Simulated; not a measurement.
# Tb2Te2, PBE: a self-consistent calculation at fixed positions

Program: an electronic-structure code (development build), plane waves with its own PAW datasets. The cell matches entry 1527629 of the Crystallography Open Database, at 1.023 times its volume per atom.

## Input

Lengths are in Å, energies in eV and positions fractional. Keys for the starting density, mixing and convergence are left out.

```yaml
crystal:
  lattice:
    - [0.0, 3.09197131, 3.09197131]
    - [3.09197131, 0.0, 3.09197131]
    - [6.18394262, 6.18394262, 0.0]
  atoms:
    - { symbol: Tb, position: [0.0, 0.0, 0.0], spin: 6.0 }
    - { symbol: Tb, position: [0.0, 0.0, 0.5], spin: -6.0 }
    - { symbol: Te, position: [0.5, 0.5, 0.25] }
    - { symbol: Te, position: [0.5, 0.5, 0.75] }
kpoints:
  mp_grid: { grid: [5, 5, 3], shift: [0.5, 0.5, 0.5] }
magnetization:
  spin_polarized: true
scf:
  occupations: { method: gaussian, width: 0.1065 }
hamiltonian:
  pseudopotentials: { kind: paw }
  xc: pbe
basis:
  ecutwfc: 420
```

## Result

- Free energy: -33853.1967 eV per cell, -8463.2992 eV per atom (its zero depends on the PAW datasets)
- Energy extrapolated to zero smearing: -33853.1664 eV per cell
- Valence electrons: 70
- k-points at the start of the run: 38 (the crystal's symmetry wasn't imposed)
- Spin: collinear
- Total spin moment of the cell: about 0.0 μB

Electrons near each atom are the smooth valence density's integral over a sphere (radii in Å: Tb 1.40, Te 1.40). The spheres may overlap, only waves up to 11 Å⁻¹ are summed, and the values aren't ionic charges. The spin moments are the program's own, from other spheres that don't overlap.

| Atom | Electrons | Spin moment, μB |
|---|---|---|
| Tb 1 | 16.80 | 5.63 |
| Tb 2 | 16.80 | -5.63 |
| Te 3 | 14.30 | 0.00 |
| Te 4 | 14.30 | 0.00 |

Long-wave Fourier components of the smooth valence density, as its integral over the cell times exp(-iG·r), in electrons:

| h k l | d, Å | Re | Im |
|---|---|---|---|
| 0 0 2 | 3.570 | 4.44 | 0.00 |
| 0 1 0 | 3.570 | 4.43 | 0.00 |
| 1 0 0 | 3.570 | 4.43 | 0.00 |
| 1 1 2 | 3.570 | 4.44 | 0.00 |
| 0 1 2 | 3.092 | 43.0 | 0.00 |
| 1 0 2 | 3.092 | 42.9 | 0.00 |
| 1 1 0 | 3.092 | 43.0 | 0.00 |
| 0 1 -2 | 2.186 | 30.6 | 0.00 |
| 1 0 -2 | 2.186 | 30.6 | 0.00 |
| 1 1 4 | 2.186 | 30.7 | 0.00 |
| 1 2 2 | 2.186 | 30.6 | 0.00 |
| 1 -1 0 | 2.186 | 30.7 | 0.00 |
| 2 1 2 | 2.186 | 30.6 | 0.00 |
| 0 1 4 | 1.865 | 3.24 | 0.00 |

This state isn't known to be the ground state. An open f shell has many self-consistent states, and a run often ends in a higher one.
